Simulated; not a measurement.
# Rh2Ti2O6, PBE +U: a self-consistent calculation at fixed positions

Program: an electronic-structure code (development build), plane waves with its own PAW datasets. The cell is a known structure type with other elements put in, then strained and with its atoms displaced. It was generated, and needn't be a real material.

## Input

Lengths are in Å, energies in eV and positions fractional. Keys for the starting density, mixing and convergence are left out.

```yaml
crystal:
  lattice:
    - [2.544171, 4.454155, -0.003529]
    - [-2.547381, 4.456008, 0.002301]
    - [-0.004256, -2.970702, 4.64934]
  atoms:
    - { symbol: Rh, position: [0.347928, 0.348276, 0.043185], spin: 0.32 }
    - { symbol: Rh, position: [0.640205, 0.655675, 0.951168], spin: 0.32 }
    - { symbol: Ti, position: [0.143332, 0.139051, 0.424789], spin: 0.0 }
    - { symbol: Ti, position: [0.855483, 0.856779, 0.569613], spin: 0.0 }
    - { symbol: O, position: [0.550529, 0.957334, 0.747017] }
    - { symbol: O, position: [0.223553, 0.566048, 0.73691] }
    - { symbol: O, position: [0.947469, 0.223895, 0.734878] }
    - { symbol: O, position: [0.433916, 0.045646, 0.253999] }
    - { symbol: O, position: [0.7806, 0.444802, 0.268166] }
    - { symbol: O, position: [0.061102, 0.758597, 0.257704] }
kpoints:
  mp_grid: { grid: [4, 4, 4], shift: [0.5, 0.5, 0.0] }
magnetization:
  spin_polarized: true
scf:
  occupations: { method: fermi_dirac }
  lower_state_search: "off"
hamiltonian:
  pseudopotentials: { kind: paw }
  xc: pbe
  hubbard:
    projectors: all-electron-ortho-atomic
    sites: [{ species: Ti, l: d, u_eff: 1.67 }]
basis:
  ecutwfc: 420
```

## Result

- Free energy: -21209.6163 eV per cell, -2120.9616 eV per atom (its zero depends on the PAW datasets)
- Valence electrons: 94
- Spin: collinear
- Total spin moment of the cell: about 0.8 μB

Electrons near each atom are the smooth valence density's integral over a sphere (radii in Å: Rh 1.40, Ti 1.40, O 0.95). The spheres may overlap, only waves up to 11 Å⁻¹ are summed, and the values aren't ionic charges. The spin moments are the program's own, from other spheres that don't overlap.

| Atom | Electrons | Spin moment, μB |
|---|---|---|
| Rh 1 | 16.45 | 0.18 |
| Rh 2 | 16.43 | 0.17 |
| Ti 3 | 11.93 | 0.10 |
| Ti 4 | 11.90 | 0.11 |
| O 5 | 5.75 | 0.00 |
| O 6 | 5.75 | 0.00 |
| O 7 | 5.74 | 0.00 |
| O 8 | 5.76 | 0.00 |
| O 9 | 5.75 | 0.00 |
| O 10 | 5.74 | 0.00 |

Long-wave Fourier components of the smooth valence density, as its integral over the cell times exp(-iG·r), in electrons:

| h k l | d, Å | Re | Im |
|---|---|---|---|
| 0 0 1 | 4.649 | 7.48 | 0.17 |
| 1 1 -1 | 4.244 | -2.33 | -0.43 |
| 0 1 0 | 4.218 | -2.27 | 0.63 |
| 1 0 0 | 4.210 | -3.07 | -1.31 |
| 1 1 0 | 3.754 | -14.7 | -0.62 |
| 1 0 -1 | 3.736 | -15.6 | -0.10 |
| 0 1 -1 | 3.731 | -14.3 | -0.18 |
| 1 1 -2 | 2.746 | -25.1 | 0.89 |
| 0 1 1 | 2.740 | -24.1 | 0.34 |
| 1 0 1 | 2.735 | -26.1 | -1.46 |
| 1 2 -1 | 2.566 | 19.7 | 0.19 |
| 2 1 -1 | 2.565 | 20.6 | 0.68 |
| 1 -1 0 | 2.546 | 18.3 | 0.47 |
| 1 1 1 | 2.364 | -4.67 | 0.69 |

This state isn't known to be the ground state.
